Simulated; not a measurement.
# Rb3F6Tl, r2SCAN: a self-consistent calculation at fixed positions

Program: an electronic-structure code (development build), plane waves with its own PAW datasets. The cell is a slab in vacuum. It was generated, and needn't be a real material.

## Input

Lengths are in Å, energies in eV and positions fractional. Keys for the starting density, mixing and convergence are left out.

```yaml
crystal:
  lattice:
    - [6.429897, 0.0, 0.0]
    - [0.086516, 6.476985, 0.0]
    - [0.0, 0.0, 19.80618983]
  atoms:
    - { symbol: Rb, position: [0.880939, 0.886319, 0.55112381] }
    - { symbol: F, position: [0.406977, 0.379961, 0.4823886] }
    - { symbol: F, position: [0.895149, 0.865857, 0.42915877] }
    - { symbol: Rb, position: [0.88106, 0.332732, 0.44757371] }
    - { symbol: Rb, position: [0.40168, 0.89045, 0.43787358] }
    - { symbol: F, position: [0.380689, 0.70169, 0.56341368] }
    - { symbol: F, position: [0.689555, 0.391602, 0.57084123] }
    - { symbol: F, position: [0.390152, 0.088104, 0.55382281] }
    - { symbol: F, position: [0.093201, 0.39984, 0.56497772] }
    - { symbol: Tl, position: [0.365852, 0.355787, 0.56160529] }
kpoints:
  mp_grid: { grid: [3, 3, 1], shift: [0.5, 0.5, 0.0] }
magnetization:
  spin_polarized: false
scf:
  occupations: { method: fermi_dirac }
  lower_state_search: "off"
hamiltonian:
  pseudopotentials: { kind: paw }
  xc: r2scan
efield:
  axis: 3
  dipole_correction: true
basis:
  ecutwfc: 500
```

## Result

- Free energy: -26148.0350 eV per cell, -2614.8035 eV per atom (its zero depends on the PAW datasets)
- Energy extrapolated to zero smearing: -26148.0349 eV per cell
- Valence electrons: 82
- k-points at the start of the run: 5
- Spin: not polarised

Electrons near each atom are the smooth valence density's integral over a sphere (radii in Å: Rb 1.40, F 0.96, Tl 1.40). The spheres may overlap, only waves up to 11 Å⁻¹ are summed, and the values aren't ionic charges.

| Atom | Electrons |
|---|---|
| Rb 1 | 7.47 |
| F 2 | 7.12 |
| F 3 | 6.69 |
| Rb 4 | 7.45 |
| Rb 5 | 7.45 |
| F 6 | 6.70 |
| F 7 | 6.72 |
| F 8 | 6.93 |
| F 9 | 6.89 |
| Tl 10 | 13.80 |

Long-wave Fourier components of the smooth valence density, as its integral over the cell times exp(-iG·r), in electrons:

| h k l | d, Å | Re | Im |
|---|---|---|---|
| 0 0 1 | 19.806 | -75.6 | 8.64 |
| 0 0 2 | 9.903 | 58.0 | -15.6 |
| 0 0 3 | 6.602 | -33.5 | 19.5 |
| 0 1 0 | 6.477 | -6.70 | -10.2 |
| 1 0 0 | 6.429 | -9.84 | -8.30 |
| 0 1 1 | 6.156 | 11.6 | 3.15 |
| 0 1 -1 | 6.156 | 1.06 | 16.3 |
| 1 0 1 | 6.115 | 14.3 | 3.11 |
| 1 0 -1 | 6.115 | 4.49 | 12.8 |
| 0 1 2 | 5.421 | -14.3 | 2.79 |
| 0 1 -2 | 5.421 | 3.89 | -20.0 |
| 1 0 2 | 5.393 | -17.0 | 1.61 |
| 1 0 -2 | 5.393 | 0.68 | -15.6 |
| 0 0 4 | 4.952 | 7.59 | -20.0 |

This state isn't known to be the ground state.
